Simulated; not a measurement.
# Zr3Tl, a composed functional: a self-consistent calculation at fixed positions

Program: an electronic-structure code (development build), plane waves with its own PAW datasets. The cell is a known structure type with other elements put in, at an estimated volume. It was generated, and needn't be a real material.

## Input

Lengths are in Å, energies in eV and positions fractional. Keys for the starting density, mixing and convergence are left out.

```yaml
crystal:
  lattice:
    - [4.361715, 0.0, 0.0]
    - [0.0, 4.361715, 0.0]
    - [0.0, 0.0, 4.361715]
  atoms:
    - { symbol: Zr, position: [0.0, 0.5, 0.5] }
    - { symbol: Zr, position: [0.5, 0.0, 0.5] }
    - { symbol: Zr, position: [0.5, 0.5, 0.0] }
    - { symbol: Tl, position: [0.0, 0.0, 0.0] }
kpoints:
  mp_grid: { grid: [4, 4, 4], shift: [0.0, 0.0, 0.0] }
magnetization:
  spin_polarized: false
scf:
  occupations: { method: fermi_dirac, width: 0.0101 }
  lower_state_search: "off"
hamiltonian:
  pseudopotentials: { kind: paw }
  xc: { exchange: r2scan, correlation: pbe }
basis:
  ecutwfc: 500
```

## Result

- Free energy: -24040.5839 eV per cell, -6010.1460 eV per atom (its zero depends on the PAW datasets)
- Energy extrapolated to zero smearing: -24040.5832 eV per cell
- Valence electrons: 49
- k-points at the start of the run: 10
- Spin: not polarised

Electrons near each atom are the smooth valence density's integral over a sphere (radii in Å: Zr 1.40, Tl 1.40). The spheres may overlap, only waves up to 11 Å⁻¹ are summed, and the values aren't ionic charges.

| Atom | Electrons |
|---|---|
| Zr 1 | 10.16 |
| Zr 2 | 10.16 |
| Zr 3 | 10.16 |
| Tl 4 | 11.66 |

Long-wave Fourier components of the smooth valence density, as its integral over the cell times exp(-iG·r), in electrons:

| h k l | d, Å | Re | Im |
|---|---|---|---|
| 0 0 1 | 4.362 | 1.04 | 0.00 |
| 0 1 0 | 4.362 | 1.04 | 0.00 |
| 1 0 0 | 4.362 | 1.04 | 0.00 |
| 0 1 1 | 3.084 | 1.15 | 0.00 |
| 0 1 -1 | 3.084 | 1.15 | 0.00 |
| 1 0 1 | 3.084 | 1.15 | 0.00 |
| 1 0 -1 | 3.084 | 1.15 | 0.00 |
| 1 1 0 | 3.084 | 1.15 | 0.00 |
| 1 -1 0 | 3.084 | 1.15 | 0.00 |
| 1 1 1 | 2.518 | 19.5 | 0.00 |
| 1 1 -1 | 2.518 | 19.5 | 0.00 |
| 1 -1 1 | 2.518 | 19.5 | 0.00 |
| 1 -1 -1 | 2.518 | 19.5 | 0.00 |
| 0 0 2 | 2.181 | 15.5 | 0.00 |

This state isn't known to be the ground state.
